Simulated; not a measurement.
# Sr2H2I2, PBE: a self-consistent calculation at fixed positions

Program: an electronic-structure code (development build), plane waves with its own PAW datasets. The cell is a known structure type with other elements put in, at an estimated volume. It was generated, and needn't be a real material.

## Input

Lengths are in Å, energies in eV and positions fractional. Keys for the starting density, mixing and convergence are left out.

```yaml
crystal:
  lattice:
    - [4.567722, 0.0, 0.0]
    - [0.0, 4.567722, 0.0]
    - [0.0, 0.0, 7.827619]
  atoms:
    - { symbol: Sr, position: [0.0, 0.5, 0.155] }
    - { symbol: Sr, position: [0.5, 0.0, 0.845] }
    - { symbol: H, position: [0.0, 0.0, 0.0] }
    - { symbol: H, position: [0.5, 0.5, 0.0] }
    - { symbol: I, position: [0.0, 0.5, 0.68] }
    - { symbol: I, position: [0.5, 0.0, 0.32] }
kpoints:
  mp_grid: { grid: [4, 4, 3], shift: [0.5, 0.5, 0.0] }
magnetization:
  spin_polarized: false
scf:
  occupations: { method: fermi_dirac }
  lower_state_search: "off"
hamiltonian:
  pseudopotentials: { kind: paw }
  xc: pbe
total_charge: -2
basis:
  ecutwfc: 420
```

## Result

- Free energy: -22134.5175 eV per cell, -3689.0862 eV per atom (its zero depends on the PAW datasets)
- Energy extrapolated to zero smearing: -22134.4153 eV per cell
- Valence electrons: 58
- k-points at the start of the run: 6
- Spin: not polarised

Electrons near each atom are the smooth valence density's integral over a sphere (radii in Å: Sr 1.40, H 0.66, I 1.40). The spheres may overlap, only waves up to 11 Å⁻¹ are summed, and the values aren't ionic charges.

| Atom | Electrons |
|---|---|
| Sr 1 | 8.17 |
| Sr 2 | 8.17 |
| H 3 | 0.64 |
| H 4 | 0.64 |
| I 5 | 15.23 |
| I 6 | 15.23 |

Long-wave Fourier components of the smooth valence density, as its integral over the cell times exp(-iG·r), in electrons:

| h k l | d, Å | Re | Im |
|---|---|---|---|
| 0 0 1 | 7.828 | -1.55 | 0.00 |
| 0 1 1 | 3.945 | 0.00 | -12.3 |
| 0 1 -1 | 3.945 | 0.00 | 12.3 |
| 1 0 1 | 3.945 | 0.00 | 12.3 |
| 1 0 -1 | 3.945 | 0.00 | -12.3 |
| 0 0 2 | 3.914 | -18.2 | 0.00 |
| 1 1 0 | 3.230 | -29.9 | 0.00 |
| 1 -1 0 | 3.230 | -29.9 | 0.00 |
| 1 1 1 | 2.986 | 4.99 | 0.00 |
| 1 1 -1 | 2.986 | 4.99 | 0.00 |
| 1 -1 1 | 2.986 | 4.99 | 0.00 |
| 1 -1 -1 | 2.986 | 4.99 | 0.00 |
| 0 1 2 | 2.972 | 0.00 | 23.9 |
| 0 1 -2 | 2.972 | 0.00 | -23.9 |

This state isn't known to be the ground state.
